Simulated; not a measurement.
# PtRb2Br6, r2SCAN: a self-consistent calculation at fixed positions

Program: an electronic-structure code (development build), plane waves with its own PAW datasets. The cell is a known structure type with other elements put in, then strained and with its atoms displaced. It was generated, and needn't be a real material.

## Input

Lengths are in Å, energies in eV and positions fractional. Keys for the starting density, mixing and convergence are left out.

```yaml
crystal:
  lattice:
    - [0.038611, 5.192023, 5.193613]
    - [5.257641, 0.006504, 5.225719]
    - [5.269497, 5.235986, -0.005352]
  atoms:
    - { symbol: Pt, position: [0.984513, 0.032719, 0.980052] }
    - { symbol: Rb, position: [0.236369, 0.268364, 0.253617] }
    - { symbol: Rb, position: [0.773168, 0.736506, 0.700794] }
    - { symbol: Br, position: [0.802232, 0.219558, 0.238961] }
    - { symbol: Br, position: [0.262937, 0.680724, 0.269597] }
    - { symbol: Br, position: [0.207851, 0.796742, 0.76694] }
    - { symbol: Br, position: [0.751415, 0.246475, 0.749667] }
    - { symbol: Br, position: [0.203955, 0.250777, 0.755141] }
    - { symbol: Br, position: [0.761188, 0.766731, 0.194311] }
kpoints:
  mp_grid: { grid: [3, 3, 3], shift: [0.5, 0.0, 0.5] }
magnetization:
  spin_polarized: false
scf:
  occupations: { method: methfessel_paxton, width: 0.0151 }
  lower_state_search: "off"
hamiltonian:
  pseudopotentials: { kind: paw }
  xc: r2scan
basis:
  ecutwfc: 500
```

## Result

- Free energy: -35859.2138 eV per cell, -3984.3571 eV per atom (its zero depends on the PAW datasets)
- Energy extrapolated to zero smearing: -35859.2138 eV per cell
- Valence electrons: 78
- k-points at the start of the run: 14
- Spin: not polarised

Electrons near each atom are the smooth valence density's integral over a sphere (radii in Å: Pt 1.40, Rb 1.40, Br 1.40). The spheres may overlap, only waves up to 11 Å⁻¹ are summed, and the values aren't ionic charges.

| Atom | Electrons |
|---|---|
| Pt 1 | 17.19 |
| Rb 2 | 7.45 |
| Rb 3 | 7.45 |
| Br 4 | 6.20 |
| Br 5 | 6.01 |
| Br 6 | 6.21 |
| Br 7 | 6.11 |
| Br 8 | 6.28 |
| Br 9 | 6.09 |

Long-wave Fourier components of the smooth valence density, as its integral over the cell times exp(-iG·r), in electrons:

| h k l | d, Å | Re | Im |
|---|---|---|---|
| 0 0 1 | 6.054 | 15.6 | 1.81 |
| 1 1 1 | 6.045 | 19.7 | 0.64 |
| 0 1 0 | 6.036 | 14.8 | -3.68 |
| 1 0 0 | 5.986 | 22.0 | 1.53 |
| 0 1 1 | 5.244 | 12.8 | 0.69 |
| 1 1 0 | 5.212 | 11.9 | -0.55 |
| 1 0 1 | 5.210 | 11.2 | 5.21 |
| 1 1 2 | 3.714 | 13.6 | 7.44 |
| 1 2 1 | 3.706 | 14.1 | 0.93 |
| 0 1 -1 | 3.698 | 15.0 | -6.62 |
| 1 0 -1 | 3.687 | 15.5 | -1.50 |
| 1 -1 0 | 3.678 | 15.6 | 6.82 |
| 2 1 1 | 3.672 | 15.2 | -1.86 |
| 1 2 2 | 3.170 | 6.43 | -0.82 |

This state isn't known to be the ground state.
